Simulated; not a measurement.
# B2La2N2Ni2Ga3Bi3, PBE: a self-consistent calculation at fixed positions

Program: an electronic-structure code (development build), plane waves with its own PAW datasets. The cell is a stack of two films. It was generated, and needn't be a real material.

## Input

Lengths are in Å, energies in eV and positions fractional. Keys for the starting density, mixing and convergence are left out.

```yaml
crystal:
  lattice:
    - [4.150397, 0.020788, 0.036206]
    - [-0.020788, -4.045595, -0.056561]
    - [0.16283, 0.254376, 19.282075]
  atoms:
    - { symbol: B, position: [0.834895, 0.705559, 0.16315] }
    - { symbol: B, position: [0.315294, 0.213028, 0.204575] }
    - { symbol: La, position: [0.328743, 0.191688, 0.062257] }
    - { symbol: La, position: [0.817728, 0.696306, 0.302276] }
    - { symbol: "N", position: [0.834799, 0.698943, 0.069949] }
    - { symbol: "N", position: [0.314449, 0.222981, 0.297513] }
    - { symbol: Ni, position: [0.312061, 0.686171, 0.178998] }
    - { symbol: Ni, position: [0.82845, 0.216779, 0.175503] }
    - { symbol: Ga, position: [0.355459, 0.588304, 0.441236] }
    - { symbol: Ga, position: [0.796651, 0.069648, 0.626887] }
    - { symbol: Ga, position: [0.299994, 0.570539, 0.826748] }
    - { symbol: Bi, position: [0.796942, 0.601384, 0.529967] }
    - { symbol: Bi, position: [0.323625, 0.076822, 0.720889] }
    - { symbol: Bi, position: [0.83123, 0.573629, 0.928147] }
kpoints:
  mp_grid: { grid: [4, 5, 1], shift: [0.5, 0.0, 0.0] }
magnetization:
  spin_polarized: false
scf:
  occupations: { method: fermi_dirac, width: 0.0106 }
  lower_state_search: "off"
hamiltonian:
  pseudopotentials: { kind: paw }
  xc: pbe
basis:
  ecutwfc: 420
```

## Result

- Free energy: -73798.3617 eV per cell, -5271.3116 eV per atom (its zero depends on the PAW datasets)
- Energy extrapolated to zero smearing: -73798.3591 eV per cell
- Valence electrons: 158
- k-points at the start of the run: 10
- Spin: not polarised

Electrons near each atom are the smooth valence density's integral over a sphere (radii in Å: B 1.15, La 1.40, N 1.02, Ni 1.38, Ga 1.40, Bi 1.40). The spheres may overlap, only waves up to 11 Å⁻¹ are summed, and the values aren't ionic charges.

| Atom | Electrons |
|---|---|
| B 1 | 2.97 |
| B 2 | 2.88 |
| La 3 | 8.16 |
| La 4 | 8.13 |
| N 5 | 4.59 |
| N 6 | 4.56 |
| Ni 7 | 18.01 |
| Ni 8 | 17.99 |
| Ga 9 | 11.87 |
| Ga 10 | 11.96 |
| Ga 11 | 11.83 |
| Bi 12 | 12.99 |
| Bi 13 | 12.87 |
| Bi 14 | 12.79 |

Long-wave Fourier components of the smooth valence density, as its integral over the cell times exp(-iG·r), in electrons:

| h k l | d, Å | Re | Im |
|---|---|---|---|
| 0 0 1 | 19.274 | 8.69 | -18.8 |
| 0 0 2 | 9.637 | -16.3 | -26.6 |
| 0 0 3 | 6.425 | -32.0 | 7.93 |
| 0 0 4 | 4.819 | -5.65 | 24.5 |
| 1 0 0 | 4.150 | -1.43 | 0.65 |
| 1 0 1 | 4.071 | 6.73 | -7.74 |
| 0 1 0 | 4.044 | -20.6 | 10.5 |
| 1 0 -1 | 4.043 | 2.93 | -3.65 |
| 0 1 -1 | 3.980 | -7.31 | -11.9 |
| 0 1 1 | 3.937 | -1.74 | 5.07 |
| 0 0 5 | 3.855 | 7.40 | 9.41 |
| 1 0 2 | 3.835 | 20.4 | 14.6 |
| 1 0 -2 | 3.788 | -9.88 | 27.1 |
| 0 1 -2 | 3.766 | -2.36 | 40.8 |

This state isn't known to be the ground state.
